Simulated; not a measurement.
# Cd3SbSe4, r2SCAN: a self-consistent calculation at fixed positions

Program: an electronic-structure code (development build), plane waves with its own PAW datasets. The cell is a known structure type with other elements put in, at an estimated volume, with no exact symmetry. It was generated, and needn't be a real material.

## Input

Lengths are in Å, energies in eV and positions fractional. Keys for the starting density, mixing and convergence are left out.

```yaml
crystal:
  lattice:
    - [0.08347454, 6.02816014, -0.01809141]
    - [5.97780642, 0.08347454, -0.03062985]
    - [3.06115742, 3.0738421, -5.83967565]
  atoms:
    - { symbol: Cd, position: [0.466334, 0.523784, 0.964241] }
    - { symbol: Sb, position: [0.016129, 0.00465, 0.977879] }
    - { symbol: Se, position: [0.664675, 0.659336, 0.230072] }
    - { symbol: Se, position: [0.347874, 0.826036, 0.786583] }
    - { symbol: Se, position: [0.130155, 0.134372, 0.276207] }
    - { symbol: Se, position: [0.883035, 0.3928, 0.790274] }
    - { symbol: Cd, position: [0.701456, 0.274068, 0.486754] }
    - { symbol: Cd, position: [0.224735, 0.699954, 0.533223] }
kpoints:
  mp_grid: { grid: [4, 4, 3], shift: [0.5, 0.0, 0.0] }
magnetization:
  spin_polarized: false
scf:
  occupations: { method: fermi_dirac, width: 0.1167 }
  lower_state_search: "off"
hamiltonian:
  pseudopotentials: { kind: paw }
  xc: r2scan
basis:
  ecutwfc: 500
```

## Result

- Free energy: -53213.8704 eV per cell, -6651.7338 eV per atom (its zero depends on the PAW datasets)
- Energy extrapolated to zero smearing: -53213.8048 eV per cell
- Valence electrons: 139
- k-points at the start of the run: 24
- Spin: not polarised

Electrons near each atom are the smooth valence density's integral over a sphere (radii in Å: Cd 1.40, Sb 1.40, Se 1.40). The spheres may overlap, only waves up to 11 Å⁻¹ are summed, and the values aren't ionic charges.

| Atom | Electrons |
|---|---|
| Cd 1 | 19.28 |
| Sb 2 | 13.32 |
| Se 3 | 15.34 |
| Se 4 | 15.84 |
| Se 5 | 15.12 |
| Se 6 | 15.43 |
| Cd 7 | 18.76 |
| Cd 8 | 18.94 |

Long-wave Fourier components of the smooth valence density, as its integral over the cell times exp(-iG·r), in electrons:

| h k l | d, Å | Re | Im |
|---|---|---|---|
| 0 0 1 | 5.815 | 1.07 | 7.33 |
| 1 0 1 | 5.364 | 6.13 | -2.85 |
| 1 0 0 | 5.338 | -2.35 | -5.72 |
| 0 1 1 | 5.338 | -8.14 | -2.12 |
| 0 1 0 | 5.293 | -15.5 | 6.50 |
| 1 1 1 | 4.303 | -5.00 | 2.25 |
| 1 -1 0 | 4.186 | -3.95 | 1.17 |
| 1 1 2 | 3.478 | 65.6 | 57.7 |
| 1 1 0 | 3.440 | 48.7 | -36.3 |
| 1 -1 -1 | 3.402 | 46.7 | 52.1 |
| 1 -1 1 | 3.392 | 40.6 | -35.0 |
| 1 0 2 | 3.269 | -9.62 | -2.93 |
| 0 1 2 | 3.268 | 3.30 | -4.09 |
| 1 0 -1 | 3.252 | -11.5 | -0.16 |

This state isn't known to be the ground state.
